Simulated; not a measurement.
# Au2La2Zn4, LDA +U: a self-consistent calculation at fixed positions

Program: an electronic-structure code (development build), plane waves with its own PAW datasets. The cell is a known structure type with other elements put in, then strained and with its atoms displaced. It was generated, and needn't be a real material.

## Input

Lengths are in Å, energies in eV and positions fractional. Keys for the starting density, mixing and convergence are left out.

```yaml
crystal:
  lattice:
    - [4.327475, 0.013371, 0.017547]
    - [2.148251, -4.813809, 0.003949]
    - [-0.028239, -0.006704, -6.86128]
  atoms:
    - { symbol: Au, position: [0.709026, 0.589322, 0.764159] }
    - { symbol: Au, position: [0.272772, 0.388846, 0.226194] }
    - { symbol: La, position: [0.445727, 0.141704, 0.759965] }
    - { symbol: La, position: [0.615174, 0.797752, 0.263065] }
    - { symbol: Zn, position: [0.128307, 0.744699, 0.957015] }
    - { symbol: Zn, position: [0.889276, 0.264949, 0.45372] }
    - { symbol: Zn, position: [0.825902, 0.29108, 0.046499] }
    - { symbol: Zn, position: [0.129686, 0.728752, 0.582777] }
kpoints:
  mp_grid: { grid: [5, 4, 3], shift: [0.0, 0.0, 0.0] }
magnetization:
  spin_polarized: false
scf:
  occupations: { method: fermi_dirac }
  lower_state_search: "off"
hamiltonian:
  pseudopotentials: { kind: paw }
  xc: lda
  hubbard:
    projectors: all-electron-ortho-atomic
    sites: [{ species: La, l: d, u_eff: 5.84 }]
basis:
  ecutwfc: 420
```

## Result

- Free energy: -50857.9965 eV per cell, -6357.2496 eV per atom (its zero depends on the PAW datasets)
- Energy extrapolated to zero smearing: -50857.9335 eV per cell
- Valence electrons: 108
- k-points at the start of the run: 31
- Spin: not polarised

Electrons near each atom are the smooth valence density's integral over a sphere (radii in Å: Au 1.40, La 1.40, Zn 1.40). The spheres may overlap, only waves up to 11 Å⁻¹ are summed, and the values aren't ionic charges.

| Atom | Electrons |
|---|---|
| Au 1 | 18.33 |
| Au 2 | 18.24 |
| La 3 | 8.37 |
| La 4 | 8.32 |
| Zn 5 | 11.67 |
| Zn 6 | 11.53 |
| Zn 7 | 11.80 |
| Zn 8 | 11.58 |

Eigenvalues of the Hubbard occupation matrices (for one spin):

- La 3 5d: 0.18 0.23 0.29 0.33 0.35
- La 4 5d: 0.18 0.23 0.28 0.31 0.38

Long-wave Fourier components of the smooth valence density, as its integral over the cell times exp(-iG·r), in electrons:

| h k l | d, Å | Re | Im |
|---|---|---|---|
| 0 0 1 | 6.861 | 4.99 | 2.23 |
| 0 1 0 | 4.820 | -24.0 | -0.18 |
| 1 0 0 | 3.957 | 9.62 | 2.40 |
| 0 1 1 | 3.948 | -22.5 | 0.84 |
| 0 1 -1 | 3.941 | 15.9 | -1.19 |
| 1 1 0 | 3.939 | 3.75 | -1.48 |
| 1 0 -1 | 3.440 | 8.79 | 1.29 |
| 0 0 2 | 3.430 | -7.54 | -3.28 |
| 1 1 -1 | 3.426 | -7.66 | -1.62 |
| 1 0 1 | 3.416 | -13.9 | -0.45 |
| 1 1 1 | 3.406 | 10.4 | 6.42 |
| 0 1 2 | 2.798 | 10.3 | 0.92 |
| 0 1 -2 | 2.792 | 11.1 | -4.69 |
| 1 0 -2 | 2.603 | 30.3 | 2.53 |

This state isn't known to be the ground state.
